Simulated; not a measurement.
# H6Na3, PBE: a self-consistent calculation at fixed positions

Program: an electronic-structure code (development build), plane waves with its own PAW datasets. The system is an isolated atom, molecule or cluster in a periodic box.

## Input

Lengths are in Å, energies in eV and positions fractional. Keys for the starting density, mixing and convergence are left out.

```yaml
crystal:
  lattice:
    - [11.954014, 0.0, 0.0]
    - [0.0, 11.187762, 0.0]
    - [0.0, 0.0, 11.535607]
  atoms:
    - { symbol: H, position: [0.413644991, 0.329191897, 0.540291652] }
    - { symbol: H, position: [0.470051927, 0.428265131, 0.319265456] }
    - { symbol: H, position: [0.672767949, 0.449116995, 0.528235704] }
    - { symbol: H, position: [0.525589511, 0.566367358, 0.680734544] }
    - { symbol: H, position: [0.323199051, 0.547726893, 0.470115868] }
    - { symbol: Na, position: [0.691909274, 0.629254597, 0.611233644] }
    - { symbol: Na, position: [0.501104071, 0.500145918, 0.497067811] }
    - { symbol: H, position: [0.580653039, 0.670808103, 0.463041426] }
    - { symbol: Na, position: [0.308090726, 0.376453504, 0.378704637] }
kpoints:
  mp_grid: { grid: [1, 1, 1], shift: [0.0, 0.0, 0.0] }
magnetization:
  spin_polarized: false
scf:
  occupations: { method: fermi_dirac, width: 0.0264 }
  lower_state_search: "off"
hamiltonian:
  pseudopotentials: { kind: paw }
  xc: pbe
basis:
  ecutwfc: 420
```

## Result

- Free energy: -4545.2164 eV per cell, -505.0240 eV per atom (its zero depends on the PAW datasets)
- Energy extrapolated to zero smearing: -4545.1868 eV per cell
- Valence electrons: 33
- k-points at the start of the run: 1
- Spin: not polarised

Electrons near each atom are the smooth valence density's integral over a sphere (radii in Å: H 0.66, Na 1.40). The spheres may overlap, only waves up to 11 Å⁻¹ are summed, and the values aren't ionic charges.

| Atom | Electrons |
|---|---|
| H 1 | 0.52 |
| H 2 | 0.54 |
| H 3 | 0.53 |
| H 4 | 0.52 |
| H 5 | 0.53 |
| Na 6 | 8.21 |
| Na 7 | 8.36 |
| H 8 | 0.53 |
| Na 9 | 8.22 |

Long-wave Fourier components of the smooth valence density, as its integral over the cell times exp(-iG·r), in electrons:

| h k l | d, Å | Re | Im |
|---|---|---|---|
| 1 0 0 | 11.954 | -20.0 | -0.02 |
| 0 0 1 | 11.536 | -26.4 | -0.56 |
| 0 1 0 | 11.188 | -25.6 | 0.16 |
| 1 0 1 | 8.301 | 6.07 | -0.03 |
| 1 0 -1 | 8.301 | 27.0 | -0.62 |
| 1 1 0 | 8.168 | 5.11 | 0.13 |
| 1 -1 0 | 8.168 | 27.6 | 0.25 |
| 0 1 1 | 8.031 | 12.9 | 0.18 |
| 0 1 -1 | 8.031 | 28.6 | -0.94 |
| 1 1 1 | 6.666 | 5.18 | 0.09 |
| 1 1 -1 | 6.666 | -16.0 | 0.41 |
| 1 -1 1 | 6.666 | -17.6 | -0.47 |
| 1 -1 -1 | 6.666 | -26.3 | 0.36 |
| 2 0 0 | 5.977 | -1.86 | -0.07 |

This state isn't known to be the ground state.
